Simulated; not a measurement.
# ThH2, PBE: a self-consistent calculation at fixed positions

Program: an electronic-structure code (development build), plane waves with its own PAW datasets. The cell matches entry 2310939 of the Crystallography Open Database, at 1.012 times its volume per atom.

## Input

Lengths are in Å, energies in eV and positions fractional. Keys for the starting density, mixing and convergence are left out.

```yaml
crystal:
  lattice:
    - [-2.058354, 2.058354, 2.525249]
    - [2.058354, -2.058354, 2.525249]
    - [2.058354, 2.058354, -2.525249]
  atoms:
    - { symbol: Th, position: [0.0, 0.0, 0.0] }
    - { symbol: H, position: [0.75, 0.25, 0.5] }
    - { symbol: H, position: [0.25, 0.75, 0.5] }
kpoints:
  mp_grid: { grid: [6, 6, 6], shift: [0.0, 0.0, 0.0] }
magnetization:
  spin_polarized: false
scf:
  occupations: { method: fermi_dirac }
  lower_state_search: "off"
hamiltonian:
  pseudopotentials: { kind: paw }
  xc: pbe
basis:
  ecutwfc: 420
```

## Result

- Free energy: -13266.8436 eV per cell, -4422.2812 eV per atom (its zero depends on the PAW datasets)
- Energy extrapolated to zero smearing: -13266.8221 eV per cell
- Valence electrons: 14
- k-points at the start of the run: 30
- Spin: not polarised

Electrons near each atom are the smooth valence density's integral over a sphere (radii in Å: Th 1.40, H 0.66). The spheres may overlap, only waves up to 11 Å⁻¹ are summed, and the values aren't ionic charges.

| Atom | Electrons |
|---|---|
| Th 1 | 8.50 |
| H 2 | 0.68 |
| H 3 | 0.68 |

Long-wave Fourier components of the smooth valence density, as its integral over the cell times exp(-iG·r), in electrons:

| h k l | d, Å | Re | Im |
|---|---|---|---|
| 0 1 0 | 3.191 | 4.19 | 0.00 |
| 0 1 -1 | 3.191 | 4.19 | 0.00 |
| 1 0 0 | 3.191 | 4.19 | 0.00 |
| 1 0 -1 | 3.191 | 4.19 | 0.00 |
| 0 0 1 | 2.911 | 2.19 | 0.00 |
| 1 -1 0 | 2.911 | 2.19 | 0.00 |
| 1 1 -1 | 2.525 | 1.34 | 0.00 |
| 1 -1 1 | 2.058 | 2.20 | 0.00 |
| 1 -1 -1 | 2.058 | 2.20 | 0.00 |
| 0 2 -1 | 1.907 | 1.71 | 0.00 |
| 1 1 0 | 1.907 | 1.71 | 0.00 |
| 1 1 -2 | 1.907 | 1.71 | 0.00 |
| 2 0 -1 | 1.907 | 1.71 | 0.00 |
| 0 1 1 | 1.730 | 0.34 | 0.00 |

This state isn't known to be the ground state.
